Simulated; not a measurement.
# N2Os2, PBE with spin-orbit coupling: a self-consistent calculation at fixed positions

Program: an electronic-structure code (development build), plane waves with its own PAW datasets. The cell is a known structure type with other elements put in, then strained and with its atoms displaced. It was generated, and needn't be a real material.

## Input

Lengths are in Å, energies in eV and positions fractional. Keys for the starting density, mixing and convergence are left out.

```yaml
crystal:
  lattice:
    - [1.40327, 2.435752, -0.001492]
    - [-1.402808, 2.435485, -0.003529]
    - [0.003271, -0.004656, 4.476697]
  atoms:
    - { symbol: "N", position: [0.382195, 0.367886, 0.261715] }
    - { symbol: "N", position: [0.720357, 0.67095, 0.717682] }
    - { symbol: Os, position: [0.023198, 0.946772, 0.97125], spin: 2, spin_axis: [0.00073, -0.00104, 1.0] }
    - { symbol: Os, position: [0.959125, 0.072265, 0.488157], spin: 2, spin_axis: [0.00073, -0.00104, 1.0] }
kpoints:
  mp_grid: { grid: [7, 7, 4], shift: [0.5, 0.5, 0.0] }
magnetization:
  noncollinear: true
  spin_orbit: true
scf:
  occupations: { method: fermi_dirac }
hamiltonian:
  pseudopotentials: { kind: paw_fr }
  xc: pbe
basis:
  ecutwfc: 420
```

## Result

- Free energy: -23582.6586 eV per cell, -5895.6647 eV per atom (its zero depends on the PAW datasets)
- Energy extrapolated to zero smearing: -23582.6282 eV per cell
- Valence electrons: 42
- k-points at the start of the run: 196
- Spin: spinor wavefunctions, with every site's spin moment under 0.01 μB

Electrons near each atom are the smooth valence density's integral over a sphere (radii in Å: N 1.02, Os 1.40). The spheres may overlap, only waves up to 11 Å⁻¹ are summed, and the values aren't ionic charges.

| Atom | Electrons |
|---|---|
| N 1 | 5.81 |
| N 2 | 5.95 |
| Os 3 | 16.89 |
| Os 4 | 17.72 |

Long-wave Fourier components of the smooth valence density, as its integral over the cell times exp(-iG·r), in electrons:

| h k l | d, Å | Re | Im |
|---|---|---|---|
| 0 0 1 | 4.477 | -1.31 | 1.22 |
| 1 1 0 | 2.436 | 11.9 | 0.97 |
| 1 0 0 | 2.432 | 11.4 | 1.65 |
| 0 1 0 | 2.431 | 9.94 | -0.40 |
| 0 0 2 | 2.238 | 7.34 | 2.56 |
| 1 1 -1 | 2.141 | -3.25 | 3.56 |
| 0 1 -1 | 2.139 | 4.82 | 3.10 |
| 1 1 1 | 2.138 | 3.78 | 1.16 |
| 1 0 1 | 2.137 | -3.32 | -0.72 |
| 1 0 -1 | 2.137 | 3.84 | -4.65 |
| 0 1 1 | 2.135 | -3.76 | 5.30 |
| 1 1 -2 | 1.650 | 8.12 | -2.75 |
| 0 1 -2 | 1.649 | 7.01 | -2.28 |
| 1 0 2 | 1.647 | 8.43 | 1.62 |

This state isn't known to be the ground state.
